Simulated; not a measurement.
# Pt4In2Sr4, a composed functional: a self-consistent calculation at fixed positions

Program: an electronic-structure code (development build), plane waves with its own PAW datasets. The cell is a known structure type with other elements put in, at an estimated volume, with no exact symmetry. It was generated, and needn't be a real material.

## Input

Lengths are in Å, energies in eV and positions fractional. Keys for the starting density, mixing and convergence are left out.

```yaml
crystal:
  lattice:
    - [4.89854132, 2.92406918, -0.08111098]
    - [4.95779357, -3.0256399, 0.12258846]
    - [1.78325754, 0.25621677, -7.86816492]
  atoms:
    - { symbol: Pt, position: [0.28227, 0.997043, 0.976949] }
    - { symbol: Pt, position: [0.980832, 0.658881, 0.497394] }
    - { symbol: Pt, position: [0.709421, 0.96343, 0.017532] }
    - { symbol: Pt, position: [0.108353, 0.262281, 0.457533] }
    - { symbol: In, position: [0.081462, 0.854926, 0.751803] }
    - { symbol: In, position: [0.857054, 0.098957, 0.283536] }
    - { symbol: Sr, position: [0.468703, 0.246506, 0.60344] }
    - { symbol: Sr, position: [0.823495, 0.480975, 0.854597] }
    - { symbol: Sr, position: [0.531214, 0.75684, 0.343641] }
    - { symbol: Sr, position: [0.184901, 0.466936, 0.143493] }
kpoints:
  mp_grid: { grid: [4, 4, 3], shift: [0.5, 0.5, 0.0] }
magnetization:
  spin_polarized: false
scf:
  occupations: { method: cold, width: 0.0467 }
  lower_state_search: "off"
hamiltonian:
  pseudopotentials: { kind: paw }
  xc:
    exchange: { pbe: { weight: 1.0, kappa: 1.164, mu: 0.1916 } }
    correlation: pbe
basis:
  ecutwfc: 420
```

## Result

- Free energy: -75225.1170 eV per cell, -7522.5117 eV per atom (its zero depends on the PAW datasets)
- Energy extrapolated to zero smearing: -75225.1166 eV per cell
- Valence electrons: 138
- k-points at the start of the run: 24
- Spin: not polarised

Electrons near each atom are the smooth valence density's integral over a sphere (radii in Å: Pt 1.40, In 1.40, Sr 1.40). The spheres may overlap, only waves up to 11 Å⁻¹ are summed, and the values aren't ionic charges.

| Atom | Electrons |
|---|---|
| Pt 1 | 17.07 |
| Pt 2 | 17.62 |
| Pt 3 | 17.16 |
| Pt 4 | 17.68 |
| In 5 | 11.64 |
| In 6 | 11.65 |
| Sr 7 | 8.31 |
| Sr 8 | 8.16 |
| Sr 9 | 8.23 |
| Sr 10 | 8.26 |

Long-wave Fourier components of the smooth valence density, as its integral over the cell times exp(-iG·r), in electrons:

| h k l | d, Å | Re | Im |
|---|---|---|---|
| 0 0 1 | 7.862 | -3.06 | -5.77 |
| 0 1 0 | 5.133 | 21.7 | 1.18 |
| 1 0 0 | 4.976 | 27.1 | -4.94 |
| 1 1 0 | 4.809 | -19.5 | 5.18 |
| 1 0 1 | 4.572 | -14.2 | 6.59 |
| 1 1 1 | 4.570 | 5.36 | -0.34 |
| 0 1 1 | 4.415 | 18.9 | 5.62 |
| 0 1 -1 | 4.190 | 33.5 | 7.68 |
| 0 0 2 | 3.931 | 29.2 | 11.8 |
| 1 0 -1 | 3.913 | -24.8 | 3.90 |
| 1 1 -1 | 3.754 | 5.68 | -8.53 |
| 1 1 2 | 3.433 | -8.44 | -0.08 |
| 1 0 2 | 3.377 | -1.77 | 0.17 |
| 0 1 2 | 3.210 | 4.57 | 0.63 |

This state isn't known to be the ground state.
